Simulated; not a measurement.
# Re4Si4, r2SCAN with spin-orbit coupling: a self-consistent calculation at fixed positions

Program: an electronic-structure code (development build), plane waves with its own PAW datasets. The cell matches entry 4124670 of the Crystallography Open Database, at 1.040 times its volume per atom.

## Input

Lengths are in Å, energies in eV and positions fractional. Keys for the starting density, mixing and convergence are left out.

```yaml
crystal:
  lattice:
    - [4.838412, 0.0, 0.0]
    - [0.0, 4.838412, 0.0]
    - [0.0, 0.0, 4.838412]
  atoms:
    - { symbol: Re, position: [0.14, 0.14, 0.14], spin: 2, spin_axis: [-0.98533, -0.17022, 0.01217] }
    - { symbol: Re, position: [0.36, 0.86, 0.64], spin: 2, spin_axis: [-0.98533, -0.17022, 0.01217] }
    - { symbol: Re, position: [0.64, 0.36, 0.86], spin: 2, spin_axis: [-0.98533, -0.17022, 0.01217] }
    - { symbol: Re, position: [0.86, 0.64, 0.36], spin: 2, spin_axis: [-0.98533, -0.17022, 0.01217] }
    - { symbol: Si, position: [0.84, 0.84, 0.84] }
    - { symbol: Si, position: [0.66, 0.16, 0.34] }
    - { symbol: Si, position: [0.34, 0.66, 0.16] }
    - { symbol: Si, position: [0.16, 0.34, 0.66] }
kpoints:
  mp_grid: { grid: [4, 4, 4], shift: [0.0, 0.0, 0.0] }
magnetization:
  noncollinear: true
  spin_orbit: true
scf:
  occupations: { method: cold, width: 0.0602 }
hamiltonian:
  pseudopotentials: { kind: paw_fr }
  xc: r2scan
basis:
  ecutwfc: 500
```

## Result

- Free energy: -45982.7602 eV per cell, -5747.8450 eV per atom (its zero depends on the PAW datasets)
- Energy extrapolated to zero smearing: -45982.7606 eV per cell
- Valence electrons: 76
- k-points at the start of the run: 64
- Spin: spinor wavefunctions, with every site's spin moment under 0.01 μB

Electrons near each atom are the smooth valence density's integral over a sphere (radii in Å: Re 1.40, Si 1.40). The spheres may overlap, only waves up to 11 Å⁻¹ are summed, and the values aren't ionic charges.

| Atom | Electrons |
|---|---|
| Re 1 | 13.88 |
| Re 2 | 13.88 |
| Re 3 | 13.88 |
| Re 4 | 13.88 |
| Si 5 | 3.87 |
| Si 6 | 3.87 |
| Si 7 | 3.87 |
| Si 8 | 3.87 |

Long-wave Fourier components of the smooth valence density, as its integral over the cell times exp(-iG·r), in electrons:

| h k l | d, Å | Re | Im |
|---|---|---|---|
| 0 1 1 | 3.421 | 0.00 | -15.8 |
| 0 1 -1 | 3.421 | 0.00 | -15.8 |
| 1 0 1 | 3.421 | 0.00 | -15.8 |
| 1 0 -1 | 3.421 | 0.00 | 15.8 |
| 1 1 0 | 3.421 | 0.00 | -15.8 |
| 1 -1 0 | 3.421 | 0.00 | -15.8 |
| 1 1 1 | 2.793 | 8.42 | 11.8 |
| 1 1 -1 | 2.793 | 8.42 | -11.8 |
| 1 -1 1 | 2.793 | 8.42 | -11.8 |
| 1 -1 -1 | 2.793 | 8.42 | 11.8 |
| 0 0 2 | 2.419 | -5.38 | 0.00 |
| 0 2 0 | 2.419 | -5.38 | 0.00 |
| 2 0 0 | 2.419 | -5.38 | 0.00 |
| 0 1 2 | 2.164 | 0.00 | -12.7 |

This state isn't known to be the ground state.
